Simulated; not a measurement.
# C6N2Br2, r2SCAN: a self-consistent calculation at fixed positions

Program: an electronic-structure code (development build), plane waves with its own PAW datasets. The cell is disordered. It was generated, and needn't be a real material.

## Input

Lengths are in Å, energies in eV and positions fractional. Keys for the starting density, mixing and convergence are left out.

```yaml
crystal:
  lattice:
    - [4.693574, 0.282604, 0.257242]
    - [-2.78054, 7.343896, 0.073232]
    - [-1.609912, 0.556952, 5.80303]
  atoms:
    - { symbol: C, position: [0.352909, 0.399588, 0.236841] }
    - { symbol: C, position: [0.89032, 0.442342, 0.49839] }
    - { symbol: C, position: [0.412737, 0.880547, 0.724128] }
    - { symbol: C, position: [0.598234, 0.68075, 0.444269] }
    - { symbol: C, position: [0.366984, 0.535648, 0.812197] }
    - { symbol: C, position: [0.931824, 0.568448, 0.028262] }
    - { symbol: "N", position: [0.878818, 0.007381, 0.483334] }
    - { symbol: "N", position: [0.298915, 0.249216, 0.64299] }
    - { symbol: Br, position: [0.27824, 0.946256, 0.208957] }
    - { symbol: Br, position: [0.84022, 0.195788, 0.93212] }
kpoints:
  mp_grid: { grid: [4, 3, 3], shift: [0.0, 0.0, 0.5] }
magnetization:
  spin_polarized: false
scf:
  occupations: { method: fermi_dirac }
  lower_state_search: "off"
hamiltonian:
  pseudopotentials: { kind: paw }
  xc: r2scan
basis:
  ecutwfc: 500
```

## Result

- Free energy: -7814.7451 eV per cell, -781.4745 eV per atom (its zero depends on the PAW datasets)
- Energy extrapolated to zero smearing: -7814.5815 eV per cell
- Valence electrons: 48
- k-points at the start of the run: 19
- Spin: not polarised

Electrons near each atom are the smooth valence density's integral over a sphere (radii in Å: C 1.06, N 1.02, Br 1.40). The spheres may overlap, only waves up to 11 Å⁻¹ are summed, and the values aren't ionic charges.

| Atom | Electrons |
|---|---|
| C 1 | 2.80 |
| C 2 | 2.79 |
| C 3 | 2.75 |
| C 4 | 2.81 |
| C 5 | 2.84 |
| C 6 | 2.78 |
| N 7 | 4.03 |
| N 8 | 4.04 |
| Br 9 | 5.76 |
| Br 10 | 5.76 |

Long-wave Fourier components of the smooth valence density, as its integral over the cell times exp(-iG·r), in electrons:

| h k l | d, Å | Re | Im |
|---|---|---|---|
| 0 1 0 | 7.430 | 0.57 | -4.00 |
| 0 0 1 | 5.861 | -2.99 | 1.24 |
| 0 1 1 | 4.942 | 1.56 | -2.94 |
| 1 0 0 | 4.439 | -0.29 | -2.98 |
| 1 -1 0 | 4.358 | 0.93 | 3.56 |
| 0 1 -1 | 4.323 | -5.11 | 0.00 |
| 1 -1 -1 | 3.982 | -2.55 | -0.70 |
| 1 0 -1 | 3.850 | 1.92 | 0.50 |
| 0 2 0 | 3.715 | 5.17 | 1.20 |
| 1 1 0 | 3.428 | 0.66 | -3.61 |
| 0 2 1 | 3.352 | 1.93 | -8.22 |
| 1 -2 0 | 3.319 | -3.27 | 2.78 |
| 1 0 1 | 3.292 | 1.35 | -2.49 |
| 1 -2 -1 | 3.246 | -4.92 | -4.50 |

This state isn't known to be the ground state.
